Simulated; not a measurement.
# NaSn2As2, a composed functional: a self-consistent calculation at fixed positions

Program: an electronic-structure code (development build), plane waves with its own PAW datasets. The cell matches entry 1008731 of the Crystallography Open Database, at 1.034 times its volume per atom.

## Input

Lengths are in Å, energies in eV and positions fractional. Keys for the starting density, mixing and convergence are left out.

```yaml
crystal:
  lattice:
    - [4.051068, 0.0, 0.0]
    - [-2.025534, 3.50833, 0.0]
    - [-2.025534, 1.16944, 9.29709]
  atoms:
    - { symbol: Na, position: [0.0, 0.0, 0.0] }
    - { symbol: Sn, position: [0.2103, 0.7897, 0.6309] }
    - { symbol: Sn, position: [0.7897, 0.2103, 0.3691] }
    - { symbol: As, position: [0.4074, 0.5926, 0.2222] }
    - { symbol: As, position: [0.5926, 0.4074, 0.7778] }
kpoints:
  mp_grid: { grid: [5, 5, 2], shift: [0.5, 0.5, 0.5] }
magnetization:
  spin_polarized: false
scf:
  occupations: { method: methfessel_paxton, width: 0.0157 }
  lower_state_search: "off"
hamiltonian:
  pseudopotentials: { kind: paw }
  xc: { exchange: r2scan, correlation: pbesol }
basis:
  ecutwfc: 500
```

## Result

- Free energy: -23328.1614 eV per cell, -4665.6323 eV per atom (its zero depends on the PAW datasets)
- Energy extrapolated to zero smearing: -23328.1614 eV per cell
- Valence electrons: 67
- k-points at the start of the run: 15
- Spin: not polarised

Electrons near each atom are the smooth valence density's integral over a sphere (radii in Å: Na 1.40, Sn 1.40, As 1.40). The spheres may overlap, only waves up to 11 Å⁻¹ are summed, and the values aren't ionic charges.

| Atom | Electrons |
|---|---|
| Na 1 | 8.21 |
| Sn 2 | 12.16 |
| Sn 3 | 12.16 |
| As 4 | 14.10 |
| As 5 | 14.10 |

Long-wave Fourier components of the smooth valence density, as its integral over the cell times exp(-iG·r), in electrons:

| h k l | d, Å | Re | Im |
|---|---|---|---|
| 0 0 1 | 9.297 | -4.21 | 0.00 |
| 0 0 2 | 4.649 | -17.4 | 0.00 |
| 0 1 0 | 3.481 | -6.99 | 0.00 |
| 1 0 0 | 3.481 | -6.99 | 0.00 |
| 1 -1 -1 | 3.481 | -7.00 | 0.00 |
| 0 1 1 | 3.402 | -0.18 | 0.00 |
| 1 0 -1 | 3.402 | -0.18 | 0.00 |
| 1 -1 0 | 3.402 | -0.15 | 0.00 |
| 0 1 -1 | 3.134 | 1.57 | 0.00 |
| 1 0 1 | 3.134 | 1.57 | 0.00 |
| 1 -1 -2 | 3.134 | 1.59 | 0.00 |
| 0 0 3 | 3.099 | 9.34 | 0.00 |
| 0 1 2 | 2.970 | 41.4 | 0.00 |
| 1 0 -2 | 2.970 | 41.4 | 0.00 |

This state isn't known to be the ground state.
